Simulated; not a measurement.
# Ca7N2Tl3, PBE: a self-consistent calculation at fixed positions

Program: an electronic-structure code (development build), plane waves with its own PAW datasets. The cell is strained, with displaced atoms. It was generated, and needn't be a real material.

## Input

Lengths are in Å, energies in eV and positions fractional. Keys for the starting density, mixing and convergence are left out.

```yaml
crystal:
  lattice:
    - [5.029042, 0.064988, 0.057089]
    - [2.350325, -12.30152, 0.065541]
    - [-0.056856, 0.014583, -4.9046]
  atoms:
    - { symbol: Ca, position: [0.997794, 0.001153, 0.999626] }
    - { symbol: "N", position: [0.08737, 0.794918, 0.99284] }
    - { symbol: "N", position: [0.886594, 0.203842, 0.015368] }
    - { symbol: Ca, position: [0.391302, 0.203568, 0.005436] }
    - { symbol: Ca, position: [0.588454, 0.801084, 0.990505] }
    - { symbol: Ca, position: [0.194991, 0.603973, 0.003823] }
    - { symbol: Ca, position: [0.808751, 0.388018, 0.998149] }
    - { symbol: Tl, position: [0.297906, 0.413803, 0.501115] }
    - { symbol: Tl, position: [0.710958, 0.579773, 0.500335] }
    - { symbol: Tl, position: [0.501054, 0.000721, 0.50316] }
    - { symbol: Ca, position: [0.103627, 0.795904, 0.497562] }
    - { symbol: Ca, position: [0.906011, 0.199352, 0.499525] }
kpoints:
  mp_grid: { grid: [4, 2, 4], shift: [0.0, 0.5, 0.0] }
magnetization:
  spin_polarized: false
scf:
  occupations: { method: fermi_dirac }
  lower_state_search: "off"
hamiltonian:
  pseudopotentials: { kind: paw }
  xc: pbe
basis:
  ecutwfc: 420
```

## Result

- Free energy: -47825.9269 eV per cell, -3985.4939 eV per atom (its zero depends on the PAW datasets)
- Energy extrapolated to zero smearing: -47825.8103 eV per cell
- Valence electrons: 119
- k-points at the start of the run: 16
- Spin: not polarised

Electrons near each atom are the smooth valence density's integral over a sphere (radii in Å: Ca 1.40, N 1.02, Tl 1.40). The spheres may overlap, only waves up to 11 Å⁻¹ are summed, and the values aren't ionic charges.

| Atom | Electrons |
|---|---|
| Ca 1 | 8.47 |
| N 2 | 4.71 |
| N 3 | 4.74 |
| Ca 4 | 8.48 |
| Ca 5 | 8.47 |
| Ca 6 | 8.50 |
| Ca 7 | 8.55 |
| Tl 8 | 11.33 |
| Tl 9 | 11.32 |
| Tl 10 | 11.34 |
| Ca 11 | 8.51 |
| Ca 12 | 8.52 |

Long-wave Fourier components of the smooth valence density, as its integral over the cell times exp(-iG·r), in electrons:

| h k l | d, Å | Re | Im |
|---|---|---|---|
| 0 1 0 | 12.331 | -0.18 | -0.93 |
| 0 2 0 | 6.165 | -1.30 | 0.34 |
| 1 0 0 | 4.951 | 4.82 | -0.29 |
| 0 0 1 | 4.904 | 1.82 | 0.03 |
| 1 1 0 | 4.900 | 4.61 | 0.11 |
| 0 1 -1 | 4.567 | 6.53 | -0.24 |
| 0 1 1 | 4.546 | 4.51 | 0.09 |
| 1 -1 0 | 4.340 | -4.18 | 0.29 |
| 1 2 0 | 4.239 | -4.36 | -0.27 |
| 0 3 0 | 4.110 | -6.48 | 0.10 |
| 0 2 -1 | 3.850 | -14.0 | 0.02 |
| 0 2 1 | 3.826 | -15.8 | 0.73 |
| 1 -2 0 | 3.568 | -13.2 | 1.80 |
| 1 0 -1 | 3.522 | 9.30 | 0.63 |

This state isn't known to be the ground state.
